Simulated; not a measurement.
# Ca2In4P4, a composed functional: a self-consistent calculation at fixed positions

Program: an electronic-structure code (development build), plane waves with its own PAW datasets. The cell is a crystal's, with a point defect. It was generated, and needn't be a real material. It carries a charge of +2 e.

## Input

Lengths are in Å, energies in eV and positions fractional. Keys for the starting density, mixing and convergence are left out.

```yaml
crystal:
  lattice:
    - [1.954043, 3.431163, 0.07393]
    - [-2.211979, 3.580083, 0.093329]
    - [-0.083962, 0.417962, 17.274578]
  atoms:
    - { symbol: Ca, position: [0.897142, 0.028936, 0.480558] }
    - { symbol: In, position: [0.938913, 0.017779, 0.989003] }
    - { symbol: In, position: [0.612573, 0.627953, 0.320811] }
    - { symbol: In, position: [0.30102, 0.349682, 0.824237] }
    - { symbol: In, position: [0.618695, 0.677943, 0.175208] }
    - { symbol: Ca, position: [0.356825, 0.404655, 0.68257] }
    - { symbol: P, position: [0.341302, 0.278246, 0.404405] }
    - { symbol: P, position: [0.716881, 0.616153, 0.897929] }
    - { symbol: P, position: [0.375688, 0.254686, 0.115774] }
    - { symbol: P, position: [0.706429, 0.672193, 0.581984] }
kpoints:
  mp_grid: { grid: [5, 5, 1], shift: [0.0, 0.5, 0.5] }
magnetization:
  spin_polarized: false
scf:
  occupations: { method: fermi_dirac }
  lower_state_search: "off"
hamiltonian:
  pseudopotentials: { kind: paw }
  xc: { exchange: r2scan, correlation: pbe }
total_charge: 2
basis:
  ecutwfc: 500
```

## Result

- Free energy: -29141.3052 eV per cell, -2914.1305 eV per atom (its zero depends on the PAW datasets)
- Energy extrapolated to zero smearing: -29141.2230 eV per cell
- Valence electrons: 90
- k-points at the start of the run: 13
- Spin: not polarised

Electrons near each atom are the smooth valence density's integral over a sphere (radii in Å: Ca 1.40, In 1.40, P 1.39). The spheres may overlap, only waves up to 11 Å⁻¹ are summed, and the values aren't ionic charges.

| Atom | Electrons |
|---|---|
| Ca 1 | 8.64 |
| In 2 | 11.12 |
| In 3 | 11.37 |
| In 4 | 11.53 |
| In 5 | 11.53 |
| Ca 6 | 8.49 |
| P 7 | 4.50 |
| P 8 | 4.45 |
| P 9 | 4.39 |
| P 10 | 4.26 |

Long-wave Fourier components of the smooth valence density, as the integral over the cell of the density times exp(-iG·r), in electrons:

| h k l | d, Å | Re | Im |
|---|---|---|---|
| 0 0 1 | 17.259 | 4.25 | -3.60 |
| 0 0 2 | 8.630 | -1.29 | 6.46 |
| 0 0 3 | 5.753 | -2.94 | -0.01 |
| 0 0 4 | 4.315 | -2.45 | 3.80 |
| 0 1 0 | 3.692 | -9.12 | 0.07 |
| 0 1 1 | 3.634 | 19.8 | -3.25 |
| 0 1 -1 | 3.588 | -14.0 | 1.13 |
| 1 1 0 | 3.496 | 0.91 | 1.33 |
| 1 0 0 | 3.465 | -10.6 | 6.35 |
| 1 1 1 | 3.458 | -22.8 | -2.27 |
| 0 0 5 | 3.452 | 2.99 | 2.92 |
| 0 1 2 | 3.434 | 30.0 | -3.55 |
| 1 0 1 | 3.409 | 20.2 | 4.77 |
| 1 1 -1 | 3.395 | 21.7 | 1.56 |

This state isn't known to be the ground state.
